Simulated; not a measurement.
# Fe2S2, r2SCAN +U: a self-consistent calculation at fixed positions

Program: an electronic-structure code (development build), plane waves with its own PAW datasets. The cell is a known structure type with other elements put in, at an estimated volume. It was generated, and needn't be a real material.

## Input

Lengths are in Å, energies in eV and positions fractional. Keys for the starting density, mixing and convergence are left out.

```yaml
crystal:
  lattice:
    - [1.83288, 3.174637, 0.0]
    - [-1.83288, 3.174637, 0.0]
    - [0.0, 0.0, 6.010388]
  atoms:
    - { symbol: Fe, position: [0.33333, 0.33334, 0.0], spin: 4.0 }
    - { symbol: Fe, position: [0.66666, 0.66667, 0.5], spin: -1.0 }
    - { symbol: S, position: [0.33333, 0.33334, 0.375] }
    - { symbol: S, position: [0.66666, 0.66667, 0.875] }
kpoints:
  mp_grid: { grid: [6, 6, 3], shift: [0.0, 0.0, 0.0] }
magnetization:
  spin_polarized: true
scf:
  occupations: { method: fermi_dirac, width: 0.0733 }
hamiltonian:
  pseudopotentials: { kind: paw }
  xc: r2scan
  hubbard: { projectors: atomic, sites: [{ species: Fe, l: d, u_eff: 2.34 }] }
basis:
  ecutwfc: 500
```

## Result

- Free energy: -10783.0812 eV per cell, -2695.7703 eV per atom (its zero depends on the PAW datasets)
- Energy extrapolated to zero smearing: -10783.0806 eV per cell
- Valence electrons: 44
- k-points at the start of the run: 56 (the crystal's symmetry wasn't imposed)
- Spin: collinear
- Total spin moment of the cell: about 0.0 μB

Electrons near each atom are the smooth valence density's integral over a sphere (radii in Å: Fe 1.40, S 1.32). The spheres may overlap, only waves up to 11 Å⁻¹ are summed, and the values aren't ionic charges. The spin moments are the program's own, from other spheres that don't overlap.

| Atom | Electrons | Spin moment, μB |
|---|---|---|
| Fe 1 | 15.71 | 3.24 |
| Fe 2 | 15.71 | -3.24 |
| S 3 | 5.76 | -0.06 |
| S 4 | 5.76 | 0.06 |

Long-wave Fourier components of the smooth valence density, as the integral over the cell of the density times exp(-iG·r), in electrons:

| h k l | d, Å | Re | Im |
|---|---|---|---|
| 0 1 0 | 3.175 | -14.6 | 0.05 |
| 1 0 0 | 3.175 | -14.6 | 0.00 |
| 1 1 0 | 3.175 | -14.6 | 0.05 |
| 0 0 2 | 3.005 | 22.7 | 5.45 |
| 0 1 1 | 2.807 | -2.90 | -16.1 |
| 0 1 -1 | 2.807 | 2.91 | -15.9 |
| 1 0 1 | 2.807 | -2.95 | -16.0 |
| 1 0 -1 | 2.807 | 2.95 | -16.0 |
| 1 1 1 | 2.807 | 2.90 | 16.1 |
| 1 1 -1 | 2.807 | -2.91 | 15.9 |
| 0 1 2 | 2.182 | -9.26 | -1.08 |
| 0 1 -2 | 2.182 | -9.06 | 1.12 |
| 1 0 2 | 2.182 | -9.16 | -1.23 |
| 1 0 -2 | 2.182 | -9.16 | 1.23 |

This state isn't known to be the ground state.
